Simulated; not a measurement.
# Si4N6Na2, a composed functional: a self-consistent calculation at fixed positions

Program: an electronic-structure code (development build), plane waves with its own PAW datasets. The cell matches entry 4030500 of the Crystallography Open Database, at 1.006 times its volume per atom.

## Input

Lengths are in Å, energies in eV and positions fractional. Keys for the starting density, mixing and convergence are left out.

```yaml
crystal:
  lattice:
    - [4.742747, 2.756083, 0.0]
    - [4.742747, -2.756083, 0.0]
    - [0.0, 0.0, -4.887013]
  atoms:
    - { symbol: Si, position: [0.019, 0.323, 0.0] }
    - { symbol: Si, position: [0.981, 0.677, 0.5] }
    - { symbol: Si, position: [0.677, 0.981, 0.0] }
    - { symbol: Si, position: [0.323, 0.019, 0.5] }
    - { symbol: "N", position: [0.077, 0.373, 0.627] }
    - { symbol: "N", position: [0.923, 0.627, 0.127] }
    - { symbol: "N", position: [0.627, 0.923, 0.627] }
    - { symbol: "N", position: [0.373, 0.077, 0.127] }
    - { symbol: "N", position: [0.195, 0.805, 0.524] }
    - { symbol: "N", position: [0.805, 0.195, 0.024] }
    - { symbol: Na, position: [0.343, 0.657, 0.025] }
    - { symbol: Na, position: [0.657, 0.343, 0.525] }
kpoints:
  mp_grid: { grid: [4, 4, 4], shift: [0.5, 0.5, 0.5] }
magnetization:
  spin_polarized: false
scf:
  occupations: { method: fermi_dirac, width: 0.0822 }
  lower_state_search: "off"
hamiltonian:
  pseudopotentials: { kind: paw }
  xc: { exchange: r2scan, correlation: pbesol }
basis:
  ecutwfc: 500
```

## Result

- Free energy: -7875.6159 eV per cell, -656.3013 eV per atom (its zero depends on the PAW datasets)
- Energy extrapolated to zero smearing: -7875.6159 eV per cell
- Valence electrons: 64
- k-points at the start of the run: 12
- Spin: not polarised

Electrons near each atom are the smooth valence density's integral over a sphere (radii in Å: Si 1.40, N 1.02, Na 1.40). The spheres may overlap, only waves up to 11 Å⁻¹ are summed, and the values aren't ionic charges.

| Atom | Electrons |
|---|---|
| Si 1 | 5.79 |
| Si 2 | 5.79 |
| Si 3 | 5.79 |
| Si 4 | 5.79 |
| N 5 | 5.37 |
| N 6 | 5.37 |
| N 7 | 5.37 |
| N 8 | 5.37 |
| N 9 | 5.33 |
| N 10 | 5.33 |
| Na 11 | 8.42 |
| Na 12 | 8.42 |

Long-wave Fourier components of the smooth valence density, as its integral over the cell times exp(-iG·r), in electrons:

| h k l | d, Å | Re | Im |
|---|---|---|---|
| 0 1 0 | 4.766 | -1.36 | 0.00 |
| 1 0 0 | 4.766 | -1.36 | 0.00 |
| 1 1 0 | 4.743 | 2.80 | 0.00 |
| 0 1 1 | 3.412 | 2.14 | 3.56 |
| 0 1 -1 | 3.412 | -2.14 | 3.56 |
| 1 0 1 | 3.412 | -2.14 | -3.56 |
| 1 0 -1 | 3.412 | 2.14 | -3.56 |
| 1 -1 0 | 2.756 | -15.2 | 0.00 |
| 1 2 0 | 2.743 | -9.82 | 0.00 |
| 2 1 0 | 2.743 | -9.82 | 0.00 |
| 0 0 2 | 2.443 | 18.8 | -17.5 |
| 1 -1 1 | 2.401 | -5.80 | 8.28 |
| 1 -1 -1 | 2.401 | 5.80 | 8.28 |
| 1 2 1 | 2.392 | -2.24 | 2.79 |

This state isn't known to be the ground state.
